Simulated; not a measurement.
# Pd5NiPb4As2, PBE: a self-consistent calculation at fixed positions

Program: an electronic-structure code (development build), plane waves with its own PAW datasets. The cell is a crystal's, with a point defect. It was generated, and needn't be a real material.

## Input

Lengths are in Å, energies in eV and positions fractional. Keys for the starting density, mixing and convergence are left out.

```yaml
crystal:
  lattice:
    - [6.017892, 3.50625, 0.027164]
    - [6.000444, -3.476098, -0.055878]
    - [0.014065, -0.070297, -6.009427]
  atoms:
    - { symbol: Pd, position: [0.956862, 0.048107, 0.97879] }
    - { symbol: Ni, position: [0.059153, 0.937629, 0.473764] }
    - { symbol: Pb, position: [0.669643, 0.977272, 0.69842] }
    - { symbol: Pb, position: [0.339706, 0.023311, 0.215844] }
    - { symbol: Pb, position: [0.00423, 0.35156, 0.689587] }
    - { symbol: Pb, position: [0.988076, 0.659275, 0.193685] }
    - { symbol: As, position: [0.275245, 0.713463, 0.793739] }
    - { symbol: As, position: [0.711201, 0.290319, 0.285064] }
    - { symbol: Pd, position: [0.415119, 0.331928, 0.000852] }
    - { symbol: Pd, position: [0.572818, 0.673787, 0.507507] }
    - { symbol: Pd, position: [0.646671, 0.589255, 0.004486] }
    - { symbol: Pd, position: [0.329221, 0.436961, 0.49287] }
kpoints:
  mp_grid: { grid: [3, 3, 3], shift: [0.0, 0.0, 0.5] }
magnetization:
  spin_polarized: false
scf:
  occupations: { method: fermi_dirac }
  lower_state_search: "off"
hamiltonian:
  pseudopotentials: { kind: paw }
  xc: pbe
basis:
  ecutwfc: 420
```

## Result

- Free energy: -98044.9174 eV per cell, -8170.4098 eV per atom (its zero depends on the PAW datasets)
- Energy extrapolated to zero smearing: -98044.8414 eV per cell
- Valence electrons: 194
- k-points at the start of the run: 14
- Spin: not polarised

Electrons near each atom are the smooth valence density's integral over a sphere (radii in Å: Pd 1.40, Ni 1.38, Pb 1.40, As 1.40). The spheres may overlap, only waves up to 11 Å⁻¹ are summed, and the values aren't ionic charges.

| Atom | Electrons |
|---|---|
| Pd 1 | 17.33 |
| Ni 2 | 17.44 |
| Pb 3 | 11.99 |
| Pb 4 | 12.03 |
| Pb 5 | 11.99 |
| Pb 6 | 12.02 |
| As 7 | 14.14 |
| As 8 | 14.07 |
| Pd 9 | 17.28 |
| Pd 10 | 17.28 |
| Pd 11 | 17.27 |
| Pd 12 | 17.27 |

Long-wave Fourier components of the smooth valence density, as its integral over the cell times exp(-iG·r), in electrons:

| h k l | d, Å | Re | Im |
|---|---|---|---|
| 1 0 0 | 6.050 | -8.49 | -3.47 |
| 0 1 0 | 6.023 | -9.47 | 4.70 |
| 1 1 0 | 6.009 | 33.5 | 1.22 |
| 0 0 1 | 6.008 | -1.34 | -1.74 |
| 0 1 1 | 4.303 | -9.96 | -11.7 |
| 1 0 -1 | 4.302 | -6.85 | 8.80 |
| 1 1 1 | 4.259 | -0.48 | 0.79 |
| 1 1 -1 | 4.239 | -0.53 | 1.50 |
| 1 0 1 | 4.225 | 3.65 | 10.8 |
| 0 1 -1 | 4.206 | 8.47 | -11.0 |
| 1 -1 0 | 3.490 | 30.0 | 0.30 |
| 2 1 0 | 3.482 | 38.2 | 0.15 |
| 1 2 0 | 3.467 | 34.0 | 1.30 |
| 1 -1 -1 | 3.050 | 39.0 | -13.8 |

This state isn't known to be the ground state.
